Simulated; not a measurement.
# Cu2As4Ho2, PBE +U: a self-consistent calculation at fixed positions

Program: an electronic-structure code (development build), plane waves with its own PAW datasets. The cell is a known structure type with other elements put in, at an estimated volume. It was generated, and needn't be a real material.

## Input

Lengths are in Å, energies in eV and positions fractional. Keys for the starting density, mixing and convergence are left out.

```yaml
crystal:
  lattice:
    - [2.69168338, 2.70801836, 0.0]
    - [2.69168338, -2.70801836, 0.0]
    - [0.0, 0.0, -9.84687579]
  atoms:
    - { symbol: Cu, position: [0.25, 0.25, 0.5], spin: 1.0 }
    - { symbol: Cu, position: [0.75, 0.75, 0.5], spin: 1.0 }
    - { symbol: As, position: [0.25, 0.25, 0.0], spin: 0.0 }
    - { symbol: As, position: [0.75, 0.75, 0.0], spin: 0.0 }
    - { symbol: Ho, position: [0.25, 0.75, 0.765], spin: 4.0 }
    - { symbol: Ho, position: [0.75, 0.25, 0.235], spin: 4.0 }
    - { symbol: As, position: [0.25, 0.75, 0.3403], spin: 0.0 }
    - { symbol: As, position: [0.75, 0.25, 0.6597], spin: 0.0 }
kpoints:
  mp_grid: { grid: [5, 5, 2], shift: [0.5, 0.5, 0.0] }
magnetization:
  spin_polarized: true
scf:
  occupations: { method: gaussian, width: 0.1236 }
hamiltonian:
  pseudopotentials: { kind: paw }
  xc: pbe
  hubbard:
    projectors: all-electron-ortho-atomic
    sites:
      - { species: Cu, l: d, u_eff: 5.87 }
      - { species: Ho, l: f, u_eff: 3.53 }
basis:
  ecutwfc: 420
```

## Result

- Free energy: -55317.3114 eV per cell, -6914.6639 eV per atom (its zero depends on the PAW datasets)
- Energy extrapolated to zero smearing: -55317.3025 eV per cell
- Valence electrons: 140
- k-points at the start of the run: 26 (the crystal's symmetry wasn't imposed)
- Spin: collinear
- Total spin moment of the cell: about 7.9 μB

Electrons near each atom are the smooth valence density's integral over a sphere (radii in Å: Cu 1.40, As 1.40, Ho 1.40). The spheres may overlap, only waves up to 11 Å⁻¹ are summed, and the values aren't ionic charges. The spin moments are the program's own, from other spheres that don't overlap.

| Atom | Electrons | Spin moment, μB |
|---|---|---|
| Cu 1 | 18.84 | -0.01 |
| Cu 2 | 18.84 | -0.01 |
| As 3 | 14.12 | -0.01 |
| As 4 | 14.12 | -0.01 |
| Ho 5 | 18.86 | 3.95 |
| Ho 6 | 18.86 | 3.95 |
| As 7 | 14.36 | -0.01 |
| As 8 | 14.36 | -0.01 |

Long-wave Fourier components of the smooth valence density, as its integral over the cell times exp(-iG·r), in electrons:

| h k l | d, Å | Re | Im |
|---|---|---|---|
| 0 0 1 | 9.847 | -19.9 | 0.00 |
| 0 0 2 | 4.923 | 14.8 | 0.00 |
| 1 0 1 | 3.560 | 10.8 | 0.00 |
| 1 0 -1 | 3.560 | -10.8 | 0.00 |
| 0 1 1 | 3.560 | -10.8 | 0.00 |
| 0 1 -1 | 3.560 | 10.8 | 0.00 |
| 0 0 3 | 3.282 | 3.96 | 0.00 |
| 1 0 2 | 3.017 | 23.4 | 0.00 |
| 1 0 -2 | 3.017 | -23.4 | 0.00 |
| 0 1 2 | 3.017 | -23.4 | 0.00 |
| 0 1 -2 | 3.017 | 23.4 | 0.00 |
| 1 -1 0 | 2.708 | 3.04 | 0.00 |
| 1 1 0 | 2.692 | -3.11 | 0.00 |
| 1 -1 1 | 2.611 | -1.53 | 0.00 |

This state isn't known to be the ground state. An open f shell has many self-consistent states, and a run often ends in a higher one.
